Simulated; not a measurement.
# H2O2ZnC2, r2SCAN: a self-consistent calculation at fixed positions

Program: an electronic-structure code (development build), plane waves with its own PAW datasets. The cell is a known structure type with other elements put in, then strained and with its atoms displaced. It was generated, and needn't be a real material.

## Input

Lengths are in Å, energies in eV and positions fractional. Keys for the starting density, mixing and convergence are left out.

```yaml
crystal:
  lattice:
    - [1.309983, 2.269289, 0.009189]
    - [-1.312813, 2.270922, -0.01124]
    - [0.216792, -0.012563, 27.806142]
  atoms:
    - { symbol: H, position: [0.663542, 0.661319, 0.383409] }
    - { symbol: O, position: [0.660139, 0.668443, 0.417164] }
    - { symbol: Zn, position: [0.010851, 0.989855, 0.457919] }
    - { symbol: O, position: [0.32643, 0.330696, 0.498925] }
    - { symbol: H, position: [0.341914, 0.323595, 0.531678] }
    - { symbol: C, position: [0.016194, 0.984259, 0.615826] }
    - { symbol: C, position: [0.328645, 0.342861, 0.618521] }
kpoints:
  mp_grid: { grid: [8, 8, 1], shift: [0.0, 0.0, 0.5] }
magnetization:
  spin_polarized: false
scf:
  occupations: { method: fermi_dirac }
  lower_state_search: "off"
hamiltonian:
  pseudopotentials: { kind: paw }
  xc: r2scan
basis:
  ecutwfc: 500
```

## Result

- Free energy: -4995.7208 eV per cell, -713.6744 eV per atom (its zero depends on the PAW datasets)
- Energy extrapolated to zero smearing: -4995.7099 eV per cell
- Valence electrons: 34
- k-points at the start of the run: 34
- Spin: not polarised

Electrons near each atom are the smooth valence density's integral over a sphere (radii in Å: H 0.66, O 0.95, Zn 1.40, C 1.06). The spheres may overlap, only waves up to 11 Å⁻¹ are summed, and the values aren't ionic charges.

| Atom | Electrons |
|---|---|
| H 1 | 1.13 |
| O 2 | 6.09 |
| Zn 3 | 13.32 |
| O 4 | 6.11 |
| H 5 | 1.21 |
| C 6 | 4.35 |
| C 7 | 4.34 |

Long-wave Fourier components of the smooth valence density, as its integral over the cell times exp(-iG·r), in electrons:

| h k l | d, Å | Re | Im |
|---|---|---|---|
| 0 0 1 | 27.804 | -30.3 | -1.25 |
| 0 0 2 | 13.902 | 20.9 | 3.98 |
| 0 0 3 | 9.268 | -9.73 | -8.38 |
| 0 0 4 | 6.951 | 1.13 | 13.0 |
| 0 0 5 | 5.561 | 2.63 | -15.7 |
| 0 0 6 | 4.634 | -1.95 | 14.9 |
| 0 0 7 | 3.972 | -0.82 | -10.7 |
| 0 0 8 | 3.475 | 3.06 | 4.80 |
| 0 0 9 | 3.089 | -3.24 | 0.48 |
| 0 0 10 | 2.780 | 1.47 | -3.37 |
| 0 0 11 | 2.528 | 1.05 | 3.51 |
| 0 0 12 | 2.317 | -2.96 | -1.85 |
| 0 1 0 | 2.272 | 3.95 | -0.73 |
| 1 1 0 | 2.270 | 3.94 | 1.20 |

This state isn't known to be the ground state.
